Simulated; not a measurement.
# RhO2, PBE: a self-consistent calculation at fixed positions

Program: an electronic-structure code (development build), plane waves with its own PAW datasets. The system is an isolated atom, molecule or cluster in a periodic box.

## Input

Lengths are in Å, energies in eV and positions fractional. Keys for the starting density, mixing and convergence are left out.

```yaml
crystal:
  lattice:
    - [13.579249, 0.0, 0.0]
    - [0.0, 13.579249, 0.0]
    - [0.0, 0.0, 13.579249]
  atoms:
    - { symbol: Rh, position: [0.5, 0.5, 0.5] }
    - { symbol: O, position: [0.5, 0.5, 0.62259358] }
    - { symbol: O, position: [0.5, 0.5, 0.37740642] }
kpoints:
  mp_grid: { grid: [1, 1, 1], shift: [0.0, 0.0, 0.0] }
magnetization:
  spin_polarized: false
scf:
  occupations: { method: gaussian, width: 0.0391 }
  lower_state_search: "off"
hamiltonian:
  pseudopotentials: { kind: paw }
  xc: pbe
total_charge: 1
basis:
  ecutwfc: 420
```

## Result

- Free energy: -7523.3659 eV per cell, -2507.7886 eV per atom (its zero depends on the PAW datasets)
- Energy extrapolated to zero smearing: -7523.3659 eV per cell
- Valence electrons: 28
- k-points at the start of the run: 1
- Spin: not polarised

Electrons near each atom are the smooth valence density's integral over a sphere (radii in Å: Rh 1.40, O 0.95). The spheres may overlap, only waves up to 11 Å⁻¹ are summed, and the values aren't ionic charges.

| Atom | Electrons |
|---|---|
| Rh 1 | 17.19 |
| O 2 | 5.56 |
| O 3 | 5.56 |

Long-wave Fourier components of the smooth valence density, as its integral over the cell times exp(-iG·r), in electrons:

| h k l | d, Å | Re | Im |
|---|---|---|---|
| 0 0 1 | 13.579 | -24.1 | 0.00 |
| 0 1 0 | 13.579 | -27.5 | 0.00 |
| 1 0 0 | 13.579 | -27.5 | 0.00 |
| 0 1 1 | 9.602 | 23.6 | 0.00 |
| 0 1 -1 | 9.602 | 23.6 | 0.00 |
| 1 0 1 | 9.602 | 23.6 | 0.00 |
| 1 0 -1 | 9.602 | 23.6 | 0.00 |
| 1 1 0 | 9.602 | 26.9 | 0.00 |
| 1 -1 0 | 9.602 | 26.9 | 0.00 |
| 1 1 1 | 7.840 | -23.2 | 0.00 |
| 1 1 -1 | 7.840 | -23.2 | 0.00 |
| 1 -1 1 | 7.840 | -23.2 | 0.00 |
| 1 -1 -1 | 7.840 | -23.2 | 0.00 |
| 0 0 2 | 6.790 | 14.9 | 0.00 |

This state isn't known to be the ground state.
